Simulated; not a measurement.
# F6Se2S2K2, r2SCAN: a self-consistent calculation at fixed positions

Program: an electronic-structure code (development build), plane waves with its own PAW datasets. The cell is a known structure type with other elements put in, at an estimated volume. It was generated, and needn't be a real material.

## Input

Lengths are in Å, energies in eV and positions fractional. Keys for the starting density, mixing and convergence are left out.

```yaml
crystal:
  lattice:
    - [4.965951, 0.0, 0.0]
    - [0.0, 6.785559, 0.0]
    - [-2.169629, 0.0, 7.502096]
  atoms:
    - { symbol: F, position: [0.425, 0.035, 0.372] }
    - { symbol: F, position: [0.575, 0.535, 0.628] }
    - { symbol: Se, position: [0.0676, 0.1, 0.1826] }
    - { symbol: Se, position: [0.9324, 0.6, 0.8174] }
    - { symbol: F, position: [0.058, 0.82, 0.204] }
    - { symbol: F, position: [0.942, 0.32, 0.796] }
    - { symbol: S, position: [0.947, 0.144, 0.39] }
    - { symbol: S, position: [0.053, 0.644, 0.61] }
    - { symbol: K, position: [0.631, 0.586, 0.288] }
    - { symbol: K, position: [0.369, 0.086, 0.712] }
    - { symbol: F, position: [0.682, 0.182, 0.064] }
    - { symbol: F, position: [0.318, 0.682, 0.936] }
kpoints:
  mp_grid: { grid: [4, 3, 3], shift: [0.0, 0.5, 0.5] }
magnetization:
  spin_polarized: false
scf:
  occupations: { method: fermi_dirac }
  lower_state_search: "off"
hamiltonian:
  pseudopotentials: { kind: paw }
  xc: r2scan
basis:
  ecutwfc: 500
```

## Result

- Free energy: -20709.7665 eV per cell, -1725.8139 eV per atom (its zero depends on the PAW datasets)
- Energy extrapolated to zero smearing: -20709.7659 eV per cell
- Valence electrons: 104
- k-points at the start of the run: 14
- Spin: not polarised

Electrons near each atom are the smooth valence density's integral over a sphere (radii in Å: F 0.96, Se 1.40, S 1.32, K 1.40). The spheres may overlap, only waves up to 11 Å⁻¹ are summed, and the values aren't ionic charges.

| Atom | Electrons |
|---|---|
| F 1 | 6.70 |
| F 2 | 6.70 |
| Se 3 | 15.63 |
| Se 4 | 15.63 |
| F 5 | 6.70 |
| F 6 | 6.70 |
| S 7 | 5.70 |
| S 8 | 5.70 |
| K 9 | 7.83 |
| K 10 | 7.83 |
| F 11 | 6.70 |
| F 12 | 6.70 |

Long-wave Fourier components of the smooth valence density, as its integral over the cell times exp(-iG·r), in electrons:

| h k l | d, Å | Re | Im |
|---|---|---|---|
| 0 0 1 | 7.502 | 6.99 | 0.00 |
| 0 1 1 | 5.032 | -7.36 | -28.3 |
| 0 1 -1 | 5.032 | 7.36 | 28.3 |
| 1 0 0 | 4.771 | 17.9 | 0.00 |
| 1 0 -1 | 4.653 | 14.4 | 0.00 |
| 1 1 0 | 3.902 | 4.27 | -17.2 |
| 1 -1 0 | 3.902 | -4.27 | -17.2 |
| 1 1 -1 | 3.838 | 14.7 | 26.9 |
| 1 -1 -1 | 3.838 | -14.7 | 26.9 |
| 0 0 2 | 3.751 | -27.2 | 0.00 |
| 1 0 1 | 3.598 | 8.96 | 0.00 |
| 1 0 -2 | 3.451 | -15.8 | 0.00 |
| 0 2 0 | 3.393 | 5.96 | -42.6 |
| 0 1 2 | 3.283 | -6.96 | -9.03 |

This state isn't known to be the ground state.
